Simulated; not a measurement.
# NaBiCs2Cl6, r2SCAN: a self-consistent calculation at fixed positions

Program: an electronic-structure code (development build), plane waves with its own PAW datasets. The cell is strained, with displaced atoms. It was generated, and needn't be a real material.

## Input

Lengths are in Å, energies in eV and positions fractional. Keys for the starting density, mixing and convergence are left out.

```yaml
crystal:
  lattice:
    - [-0.195052, 5.419901, 5.418099]
    - [5.233888, -0.0602, 5.283247]
    - [5.234241, 5.285401, -0.060552]
  atoms:
    - { symbol: Na, position: [0.942702, 0.063602, 0.952945] }
    - { symbol: Bi, position: [0.4875, 0.483014, 0.505235] }
    - { symbol: Cs, position: [0.242361, 0.203204, 0.269694] }
    - { symbol: Cs, position: [0.715452, 0.807276, 0.721002] }
    - { symbol: Cl, position: [0.719534, 0.291709, 0.231099] }
    - { symbol: Cl, position: [0.250529, 0.745641, 0.268232] }
    - { symbol: Cl, position: [0.261839, 0.788421, 0.731633] }
    - { symbol: Cl, position: [0.695804, 0.252418, 0.789242] }
    - { symbol: Cl, position: [0.247272, 0.208725, 0.766045] }
    - { symbol: Cl, position: [0.757643, 0.728759, 0.237215] }
kpoints:
  mp_grid: { grid: [3, 3, 3], shift: [0.5, 0.0, 0.0] }
magnetization:
  spin_polarized: false
scf:
  occupations: { method: fermi_dirac }
  lower_state_search: "off"
hamiltonian:
  pseudopotentials: { kind: paw }
  xc: r2scan
basis:
  ecutwfc: 500
```

## Result

- Free energy: -31790.2837 eV per cell, -3179.0284 eV per atom (its zero depends on the PAW datasets)
- Energy extrapolated to zero smearing: -31790.2837 eV per cell
- Valence electrons: 84
- k-points at the start of the run: 14
- Spin: not polarised

Electrons near each atom are the smooth valence density's integral over a sphere (radii in Å: Na 1.40, Bi 1.40, Cs 1.40, Cl 1.28). The spheres may overlap, only waves up to 11 Å⁻¹ are summed, and the values aren't ionic charges.

| Atom | Electrons |
|---|---|
| Na 1 | 8.51 |
| Bi 2 | 12.61 |
| Cs 3 | 6.68 |
| Cs 4 | 6.68 |
| Cl 5 | 6.28 |
| Cl 6 | 6.24 |
| Cl 7 | 6.23 |
| Cl 8 | 6.31 |
| Cl 9 | 6.24 |
| Cl 10 | 6.21 |

Long-wave Fourier components of the smooth valence density, as the integral over the cell of the density times exp(-iG·r), in electrons:

| h k l | d, Å | Re | Im |
|---|---|---|---|
| 1 0 0 | 6.374 | -9.22 | 1.20 |
| 0 0 1 | 6.165 | -4.67 | 2.60 |
| 0 1 0 | 6.164 | -0.15 | -4.29 |
| 1 1 1 | 6.071 | -4.93 | 0.07 |
| 1 0 1 | 5.380 | 17.5 | 5.27 |
| 1 1 0 | 5.378 | 18.6 | -1.63 |
| 0 1 1 | 5.326 | 18.6 | 1.77 |
| 1 -1 0 | 3.855 | 14.1 | -0.20 |
| 1 0 -1 | 3.855 | 15.6 | 6.17 |
| 2 1 1 | 3.828 | 14.6 | 5.61 |
| 0 1 -1 | 3.779 | 13.2 | -10.7 |
| 1 1 2 | 3.719 | 14.8 | 9.01 |
| 1 2 1 | 3.718 | 15.9 | 1.79 |
| 2 0 1 | 3.296 | -2.76 | 5.30 |

This state isn't known to be the ground state.
